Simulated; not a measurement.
# Mn2P2Rb2, PBE: a self-consistent calculation at fixed positions

Program: an electronic-structure code (development build), plane waves with its own PAW datasets. The cell matches entry 1521903 of the Crystallography Open Database, at 0.980 times its volume per atom.

## Input

Lengths are in Å, energies in eV and positions fractional. Keys for the starting density, mixing and convergence are left out.

```yaml
crystal:
  lattice:
    - [4.23753, 0.0, 0.0]
    - [0.0, 4.23753, 0.0]
    - [0.0, 0.0, 7.901911]
  atoms:
    - { symbol: Mn, position: [0.0, 0.0, 0.0] }
    - { symbol: Mn, position: [0.5, 0.5, 0.0] }
    - { symbol: P, position: [0.0, 0.5, 0.1764] }
    - { symbol: P, position: [0.5, 0.0, 0.8236] }
    - { symbol: Rb, position: [0.0, 0.5, 0.6414] }
    - { symbol: Rb, position: [0.5, 0.0, 0.3586] }
kpoints:
  mp_grid: { grid: [4, 4, 3], shift: [0.5, 0.5, 0.5] }
magnetization:
  spin_polarized: false
scf:
  occupations: { method: fermi_dirac }
  lower_state_search: "off"
hamiltonian:
  pseudopotentials: { kind: paw }
  xc: pbe
basis:
  ecutwfc: 420
```

## Result

- Free energy: -15843.5629 eV per cell, -2640.5938 eV per atom (its zero depends on the PAW datasets)
- Energy extrapolated to zero smearing: -15843.4142 eV per cell
- Valence electrons: 58
- k-points at the start of the run: 6
- Spin: not polarised

Electrons near each atom are the smooth valence density's integral over a sphere (radii in Å: Mn 1.40, P 1.39, Rb 1.40). The spheres may overlap, only waves up to 11 Å⁻¹ are summed, and the values aren't ionic charges.

| Atom | Electrons |
|---|---|
| Mn 1 | 14.29 |
| Mn 2 | 14.29 |
| P 3 | 4.48 |
| P 4 | 4.48 |
| Rb 5 | 7.51 |
| Rb 6 | 7.51 |

Long-wave Fourier components of the smooth valence density, as its integral over the cell times exp(-iG·r), in electrons:

| h k l | d, Å | Re | Im |
|---|---|---|---|
| 0 0 1 | 7.902 | 22.4 | 0.00 |
| 0 0 2 | 3.951 | 18.0 | 0.00 |
| 0 1 1 | 3.734 | 0.00 | -3.39 |
| 0 1 -1 | 3.734 | 0.00 | 3.39 |
| 1 0 1 | 3.734 | 0.00 | 3.39 |
| 1 0 -1 | 3.734 | 0.00 | -3.39 |
| 1 1 0 | 2.996 | 8.79 | 0.00 |
| 1 -1 0 | 2.996 | 8.79 | 0.00 |
| 0 1 2 | 2.890 | 0.00 | 10.2 |
| 0 1 -2 | 2.890 | 0.00 | -10.2 |
| 1 0 2 | 2.890 | 0.00 | -10.2 |
| 1 0 -2 | 2.890 | 0.00 | 10.2 |
| 1 1 1 | 2.802 | 23.5 | 0.00 |
| 1 1 -1 | 2.802 | 23.5 | 0.00 |

This state isn't known to be the ground state.
